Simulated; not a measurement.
# Sb2Si, r2SCAN: a self-consistent calculation at fixed positions

Program: an electronic-structure code (development build), plane waves with its own PAW datasets. The cell is a known structure type with other elements put in, then strained and with its atoms displaced. It was generated, and needn't be a real material.

## Input

Lengths are in Å, energies in eV and positions fractional. Keys for the starting density, mixing and convergence are left out.

```yaml
crystal:
  lattice:
    - [4.12326, -0.017276, 0.067335]
    - [-2.076591, 3.60411, -0.062793]
    - [0.078253, -0.039084, 4.831229]
  atoms:
    - { symbol: Sb, position: [0.320685, 0.723905, 0.52141] }
    - { symbol: Sb, position: [0.708296, 0.451211, 0.523027] }
    - { symbol: Si, position: [0.032374, 0.012901, 0.01364] }
kpoints:
  mp_grid: { grid: [5, 5, 4], shift: [0.0, 0.5, 0.5] }
magnetization:
  spin_polarized: false
scf:
  occupations: { method: gaussian, width: 0.0196 }
  lower_state_search: "off"
hamiltonian:
  pseudopotentials: { kind: paw }
  xc: r2scan
basis:
  ecutwfc: 500
```

## Result

- Free energy: -13629.0207 eV per cell, -4543.0069 eV per atom (its zero depends on the PAW datasets)
- Energy extrapolated to zero smearing: -13629.0203 eV per cell
- Valence electrons: 34
- k-points at the start of the run: 50
- Spin: not polarised

Electrons near each atom are the smooth valence density's integral over a sphere (radii in Å: Sb 1.40, Si 1.40). The spheres may overlap, only waves up to 11 Å⁻¹ are summed, and the values aren't ionic charges.

| Atom | Electrons |
|---|---|
| Sb 1 | 13.80 |
| Sb 2 | 13.81 |
| Si 3 | 2.78 |

Long-wave Fourier components of the smooth valence density, as its integral over the cell times exp(-iG·r), in electrons:

| h k l | d, Å | Re | Im |
|---|---|---|---|
| 0 0 1 | 4.829 | -21.0 | 3.09 |
| 0 1 0 | 3.595 | -9.76 | 6.82 |
| 1 -1 0 | 3.588 | -7.25 | -4.55 |
| 1 0 0 | 3.563 | -5.45 | 0.32 |
| 1 -1 1 | 2.931 | 8.94 | 2.48 |
| 0 1 -1 | 2.906 | 11.2 | -4.48 |
| 1 0 1 | 2.895 | 6.53 | -1.58 |
| 0 1 1 | 2.862 | 9.49 | -7.28 |
| 1 0 -1 | 2.840 | 6.71 | 0.19 |
| 1 -1 -1 | 2.831 | 7.48 | 4.53 |
| 0 0 2 | 2.414 | 14.3 | -4.05 |
| 1 -2 0 | 2.079 | 6.44 | 10.1 |
| 1 1 0 | 2.065 | 9.16 | -6.81 |
| 2 -1 0 | 2.061 | 11.2 | 4.31 |

This state isn't known to be the ground state.
